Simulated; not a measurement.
# F3SrHf, a composed functional: a self-consistent calculation at fixed positions

Program: an electronic-structure code (development build), plane waves with its own PAW datasets. The cell is a slab in vacuum. It was generated, and needn't be a real material.

## Input

Lengths are in Å, energies in eV and positions fractional. Keys for the starting density, mixing and convergence are left out.

```yaml
crystal:
  lattice:
    - [4.369687, 0.0, 0.0]
    - [-0.005431, -4.4228, 0.0]
    - [0.0, 0.0, 19.30461915]
  atoms:
    - { symbol: F, position: [0.985724, 0.977494, 0.55506663] }
    - { symbol: F, position: [0.03041, 0.450558, 0.44841513] }
    - { symbol: F, position: [0.503751, 0.012711, 0.44030913] }
    - { symbol: Sr, position: [0.45294, 0.471027, 0.55969087] }
    - { symbol: Hf, position: [0.009862, 0.936254, 0.46007555] }
kpoints:
  mp_grid: { grid: [4, 4, 1], shift: [0.0, 0.0, 0.0] }
magnetization:
  spin_polarized: false
scf:
  occupations: { method: gaussian, width: 0.0278 }
  lower_state_search: "off"
hamiltonian:
  pseudopotentials: { kind: paw }
  xc: { exchange: r2scan, correlation: pbesol }
efield:
  axis: 3
  dipole_correction: true
basis:
  ecutwfc: 500
```

## Result

- Free energy: -21742.1066 eV per cell, -4348.4213 eV per atom (its zero depends on the PAW datasets)
- Energy extrapolated to zero smearing: -21742.1038 eV per cell
- Valence electrons: 57
- k-points at the start of the run: 10
- Spin: not polarised

Electrons near each atom are the smooth valence density's integral over a sphere (radii in Å: F 0.96, Sr 1.40, Hf 1.40). The spheres may overlap, only waves up to 11 Å⁻¹ are summed, and the values aren't ionic charges.

| Atom | Electrons |
|---|---|
| F 1 | 6.82 |
| F 2 | 6.75 |
| F 3 | 6.74 |
| Sr 4 | 7.98 |
| Hf 5 | 24.26 |

Long-wave Fourier components of the smooth valence density, as its integral over the cell times exp(-iG·r), in electrons:

| h k l | d, Å | Re | Im |
|---|---|---|---|
| 0 0 1 | 19.305 | -53.5 | -5.20 |
| 0 0 2 | 9.652 | 43.9 | 10.2 |
| 0 0 3 | 6.435 | -30.5 | -14.6 |
| 0 0 4 | 4.826 | 15.7 | 17.7 |
| 0 1 0 | 4.423 | 19.4 | 5.47 |
| 1 0 0 | 4.370 | 20.7 | -3.63 |
| 0 1 1 | 4.311 | -17.3 | -10.6 |
| 0 1 -1 | 4.311 | -19.9 | -0.13 |
| 1 0 1 | 4.262 | -20.2 | -1.34 |
| 1 0 -1 | 4.262 | -20.0 | 8.19 |
| 0 1 2 | 4.021 | 13.9 | 14.7 |
| 0 1 -2 | 4.021 | 18.8 | -4.60 |
| 1 0 2 | 3.981 | 18.6 | 6.11 |
| 1 0 -2 | 3.981 | 18.0 | -11.8 |

This state isn't known to be the ground state.
